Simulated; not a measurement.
# CuBr, PBE with spin-orbit coupling: a self-consistent calculation at fixed positions

Program: an electronic-structure code (development build), plane waves with its own PAW datasets. The cell is strained, with displaced atoms. It was generated, and needn't be a real material.

## Input

Lengths are in Å, energies in eV and positions fractional. Keys for the starting density, mixing and convergence are left out.

```yaml
crystal:
  lattice:
    - [-0.144104, 2.818533, 2.831052]
    - [2.87867, -0.148998, 2.835947]
    - [2.824526, 2.769284, -0.094854]
  atoms:
    - { symbol: Cu, position: [0.088337, 0.954622, 0.928303], spin: 1, spin_axis: [0.71385, 0.69989, -0.02397] }
    - { symbol: Br, position: [0.256172, 0.286137, 0.258373] }
kpoints:
  mp_grid: { grid: [5, 5, 5], shift: [0.0, 0.0, 0.0] }
magnetization:
  noncollinear: true
  spin_orbit: true
scf:
  occupations: { method: cold, width: 0.1234 }
hamiltonian:
  pseudopotentials: { kind: paw_fr }
  xc: pbe
basis:
  ecutwfc: 420
```

## Result

- Free energy: -9409.4043 eV per cell, -4704.7022 eV per atom (its zero depends on the PAW datasets)
- Energy extrapolated to zero smearing: -9409.4043 eV per cell
- Valence electrons: 26
- k-points at the start of the run: 125
- Spin: spinor wavefunctions, with every site's spin moment under 0.01 μB

Electrons near each atom are the smooth valence density's integral over a sphere (radii in Å: Cu 1.40, Br 1.40). The spheres may overlap, only waves up to 11 Å⁻¹ are summed, and the values aren't ionic charges.

| Atom | Electrons |
|---|---|
| Cu 1 | 18.47 |
| Br 2 | 6.19 |

Long-wave Fourier components of the smooth valence density, as the integral over the cell of the density times exp(-iG·r), in electrons:

| h k l | d, Å | Re | Im |
|---|---|---|---|
| 0 1 0 | 3.416 | 13.9 | 0.91 |
| 1 0 0 | 3.406 | 12.9 | -11.6 |
| 0 0 1 | 3.332 | 13.5 | 3.27 |
| 1 1 1 | 3.188 | 15.7 | 5.67 |
| 0 1 1 | 2.917 | 8.08 | 10.4 |
| 1 1 0 | 2.878 | 11.3 | -3.14 |
| 1 0 1 | 2.862 | 11.6 | -1.26 |
| 1 -1 0 | 2.118 | 8.97 | -8.77 |
| 1 0 -1 | 2.083 | 7.25 | -10.0 |
| 0 1 -1 | 2.067 | 12.5 | -2.10 |
| 1 2 1 | 2.016 | 11.0 | 4.80 |
| 2 1 1 | 1.994 | 11.3 | -4.45 |
| 1 1 2 | 1.976 | 9.82 | 6.47 |
| 1 -1 -1 | 1.799 | 2.77 | -9.77 |

This state isn't known to be the ground state.
